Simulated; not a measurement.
# Na10Se5, PBE: a self-consistent calculation at fixed positions

Program: an electronic-structure code (development build), plane waves with its own PAW datasets. The cell is a slab in vacuum. It was generated, and needn't be a real material.

## Input

Lengths are in Å, energies in eV and positions fractional. Keys for the starting density, mixing and convergence are left out.

```yaml
crystal:
  lattice:
    - [4.780086, 0.0, 0.0]
    - [0.00143, 4.714528, 0.0]
    - [0.0, 0.0, 31.49247102]
  atoms:
    - { symbol: Na, position: [0.131684, 0.372887, 0.26246548] }
    - { symbol: Na, position: [0.617578, 0.886771, 0.36819547] }
    - { symbol: Na, position: [0.099139, 0.37286, 0.47127724] }
    - { symbol: Na, position: [0.597859, 0.873307, 0.57720034] }
    - { symbol: Na, position: [0.076122, 0.379502, 0.68411911] }
    - { symbol: Na, position: [0.626407, 0.886788, 0.26223186] }
    - { symbol: Na, position: [0.125224, 0.356443, 0.36394986] }
    - { symbol: Na, position: [0.610518, 0.885442, 0.47233929] }
    - { symbol: Na, position: [0.092595, 0.378361, 0.58025977] }
    - { symbol: Na, position: [0.608074, 0.860674, 0.6844872] }
    - { symbol: Se, position: [0.620039, 0.383952, 0.31374904] }
    - { symbol: Se, position: [0.094177, 0.879805, 0.41938766] }
    - { symbol: Se, position: [0.610974, 0.374933, 0.52448663] }
    - { symbol: Se, position: [0.091878, 0.884377, 0.63170712] }
    - { symbol: Se, position: [0.607608, 0.386268, 0.73776814] }
kpoints:
  mp_grid: { grid: [4, 4, 1], shift: [0.0, 0.5, 0.0] }
magnetization:
  spin_polarized: false
scf:
  occupations: { method: fermi_dirac }
hamiltonian:
  pseudopotentials: { kind: paw }
  xc: pbe
basis:
  ecutwfc: 420
efield:
  axis: 3
  dipole_correction: true
```

## Result

- Free energy: -42221.6762 eV per cell, -2814.7784 eV per atom (its zero depends on the PAW datasets)
- Energy extrapolated to zero smearing: -42221.5607 eV per cell
- Valence electrons: 170
- k-points at the start of the run: 8
- Spin: not polarised

Electrons near each atom are the smooth valence density's integral over a sphere (radii in Å: Na 1.40, Se 1.40). The spheres may overlap, only waves up to 11 Å⁻¹ are summed, and the values aren't ionic charges.

| Atom | Electrons |
|---|---|
| Na 1 | 8.26 |
| Na 2 | 8.32 |
| Na 3 | 8.31 |
| Na 4 | 8.30 |
| Na 5 | 8.31 |
| Na 6 | 8.27 |
| Na 7 | 8.31 |
| Na 8 | 8.32 |
| Na 9 | 8.31 |
| Na 10 | 8.31 |
| Se 11 | 15.08 |
| Se 12 | 15.08 |
| Se 13 | 15.08 |
| Se 14 | 15.08 |
| Se 15 | 14.78 |

Long-wave Fourier components of the smooth valence density, as its integral over the cell times exp(-iG·r), in electrons:

| h k l | d, Å | Re | Im |
|---|---|---|---|
| 0 0 1 | 31.492 | -102 | -1.76 |
| 0 0 2 | 15.746 | -9.61 | 0.52 |
| 0 0 3 | 10.498 | 33.5 | 1.03 |
| 0 0 4 | 7.873 | 9.00 | 0.17 |
| 0 0 5 | 6.298 | -19.5 | -1.91 |
| 0 0 6 | 5.249 | -8.30 | 0.76 |
| 1 0 0 | 4.780 | -7.34 | 13.1 |
| 1 0 1 | 4.726 | -4.11 | -1.28 |
| 1 0 -1 | 4.726 | -2.07 | -3.43 |
| 0 1 0 | 4.715 | -8.82 | -10.3 |
| 0 1 1 | 4.663 | -4.36 | -1.51 |
| 0 1 -1 | 4.663 | 0.01 | 1.63 |
| 1 0 2 | 4.574 | 9.37 | -14.6 |
| 1 0 -2 | 4.574 | 14.3 | -4.47 |

This state isn't known to be the ground state.
